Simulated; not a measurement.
# Al6Zr2, PBE: a self-consistent calculation at fixed positions

Program: an electronic-structure code (development build), plane waves with its own PAW datasets. The cell is disordered. It was generated, and needn't be a real material.

## Input

Lengths are in Å, energies in eV and positions fractional. Keys for the starting density, mixing and convergence are left out.

```yaml
crystal:
  lattice:
    - [6.488737, -0.231449, 0.259493]
    - [-0.210669, 5.096754, -0.75619]
    - [-0.848693, 0.167305, 4.581944]
  atoms:
    - { symbol: Al, position: [0.316613, 0.418227, 0.816937] }
    - { symbol: Al, position: [0.916769, 0.23415, 0.867795] }
    - { symbol: Al, position: [0.405295, 0.883923, 0.665442] }
    - { symbol: Al, position: [0.081201, 0.829201, 0.928352] }
    - { symbol: Al, position: [0.292301, 0.187844, 0.295404] }
    - { symbol: Al, position: [0.690288, 0.601251, 0.90697] }
    - { symbol: Zr, position: [0.703245, 0.045372, 0.311909] }
    - { symbol: Zr, position: [0.006748, 0.562178, 0.38743] }
kpoints:
  mp_grid: { grid: [3, 4, 4], shift: [0.5, 0.5, 0.0] }
magnetization:
  spin_polarized: false
scf:
  occupations: { method: fermi_dirac }
  lower_state_search: "off"
hamiltonian:
  pseudopotentials: { kind: paw }
  xc: pbe
basis:
  ecutwfc: 420
```

## Result

- Free energy: -11591.0175 eV per cell, -1448.8772 eV per atom (its zero depends on the PAW datasets)
- Energy extrapolated to zero smearing: -11590.9231 eV per cell
- Valence electrons: 42
- k-points at the start of the run: 24
- Spin: not polarised

Electrons near each atom are the smooth valence density's integral over a sphere (radii in Å: Al 1.40, Zr 1.40). The spheres may overlap, only waves up to 11 Å⁻¹ are summed, and the values aren't ionic charges.

| Atom | Electrons |
|---|---|
| Al 1 | 2.27 |
| Al 2 | 2.37 |
| Al 3 | 2.22 |
| Al 4 | 2.40 |
| Al 5 | 2.28 |
| Al 6 | 2.25 |
| Zr 7 | 10.01 |
| Zr 8 | 10.20 |

Long-wave Fourier components of the smooth valence density, as its integral over the cell times exp(-iG·r), in electrons:

| h k l | d, Å | Re | Im |
|---|---|---|---|
| 1 0 0 | 6.400 | 6.93 | 6.01 |
| 0 1 0 | 5.106 | 0.29 | 0.45 |
| 0 0 1 | 4.584 | -6.76 | -9.70 |
| 1 -1 0 | 4.197 | -10.7 | 3.33 |
| 1 0 -1 | 4.031 | -9.80 | 1.55 |
| 1 1 0 | 3.813 | -7.03 | 9.13 |
| 0 1 -1 | 3.623 | 2.54 | 1.74 |
| 1 0 1 | 3.482 | 2.43 | -4.12 |
| 0 1 1 | 3.232 | 0.74 | -3.13 |
| 1 1 -1 | 3.225 | -2.73 | -9.26 |
| 2 0 0 | 3.200 | 0.54 | -2.99 |
| 1 -1 -1 | 3.105 | 3.67 | -7.00 |
| 1 -1 1 | 3.086 | 8.87 | 5.75 |
| 2 -1 0 | 2.839 | -9.13 | -5.97 |

This state isn't known to be the ground state.
